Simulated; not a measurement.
# Ge4N4O2, r2SCAN with spin-orbit coupling: a self-consistent calculation at fixed positions

Program: an electronic-structure code (development build), plane waves with its own PAW datasets. The cell is a known structure type with other elements put in, at an estimated volume. It was generated, and needn't be a real material.

## Input

Lengths are in Å, energies in eV and positions fractional. Keys for the starting density, mixing and convergence are left out.

```yaml
crystal:
  lattice:
    - [4.588767, 2.834149, 0.0]
    - [4.588767, -2.834149, 0.0]
    - [0.0, 0.0, -5.006216]
  atoms:
    - { symbol: Ge, position: [0.3276, 0.0264, 0.7163] }
    - { symbol: Ge, position: [0.6724, 0.9736, 0.2163] }
    - { symbol: Ge, position: [0.9736, 0.6724, 0.7163] }
    - { symbol: Ge, position: [0.0264, 0.3276, 0.2163] }
    - { symbol: "N", position: [0.3431, 0.0967, 0.3726] }
    - { symbol: "N", position: [0.6569, 0.9033, 0.8726] }
    - { symbol: "N", position: [0.9033, 0.6569, 0.3726] }
    - { symbol: "N", position: [0.0967, 0.3431, 0.8726] }
    - { symbol: O, position: [0.2073, 0.7927, 0.7642] }
    - { symbol: O, position: [0.7927, 0.2073, 0.2642] }
kpoints:
  mp_grid: { grid: [4, 4, 4], shift: [0.0, 0.0, 0.5] }
magnetization:
  noncollinear: true
  spin_orbit: true
scf:
  occupations: { method: fermi_dirac }
hamiltonian:
  pseudopotentials: { kind: paw_fr }
  xc: r2scan
basis:
  ecutwfc: 500
```

## Result

- Free energy: -19877.4389 eV per cell, -1987.7439 eV per atom (its zero depends on the PAW datasets)
- Energy extrapolated to zero smearing: -19877.4389 eV per cell
- Valence electrons: 88
- k-points at the start of the run: 14
- Spin: spinor wavefunctions, with every site's spin moment under 0.01 μB

Electrons near each atom are the smooth valence density's integral over a sphere (radii in Å: Ge 1.40, N 1.02, O 0.95). The spheres may overlap, only waves up to 11 Å⁻¹ are summed, and the values aren't ionic charges.

| Atom | Electrons |
|---|---|
| Ge 1 | 15.18 |
| Ge 2 | 15.18 |
| Ge 3 | 15.18 |
| Ge 4 | 15.18 |
| N 5 | 5.37 |
| N 6 | 5.37 |
| N 7 | 5.37 |
| N 8 | 5.37 |
| O 9 | 6.02 |
| O 10 | 6.02 |

Long-wave Fourier components of the smooth valence density, as its integral over the cell times exp(-iG·r), in electrons:

| h k l | d, Å | Re | Im |
|---|---|---|---|
| 0 1 0 | 4.823 | 17.2 | 0.00 |
| 1 0 0 | 4.823 | 17.2 | 0.00 |
| 1 1 0 | 4.589 | -33.1 | 0.00 |
| 0 1 1 | 3.473 | -22.2 | -3.70 |
| 0 1 -1 | 3.473 | 22.2 | -3.70 |
| 1 0 1 | 3.473 | 22.2 | 3.70 |
| 1 0 -1 | 3.473 | -22.2 | 3.70 |
| 1 -1 0 | 2.834 | -18.9 | 0.00 |
| 1 2 0 | 2.692 | -23.2 | 0.00 |
| 2 1 0 | 2.692 | -23.2 | 0.00 |
| 0 0 2 | 2.503 | -39.6 | -0.44 |
| 1 -1 1 | 2.466 | 27.1 | 14.9 |
| 1 -1 -1 | 2.466 | -27.1 | 14.9 |
| 0 2 0 | 2.411 | -0.47 | 0.00 |

This state isn't known to be the ground state.
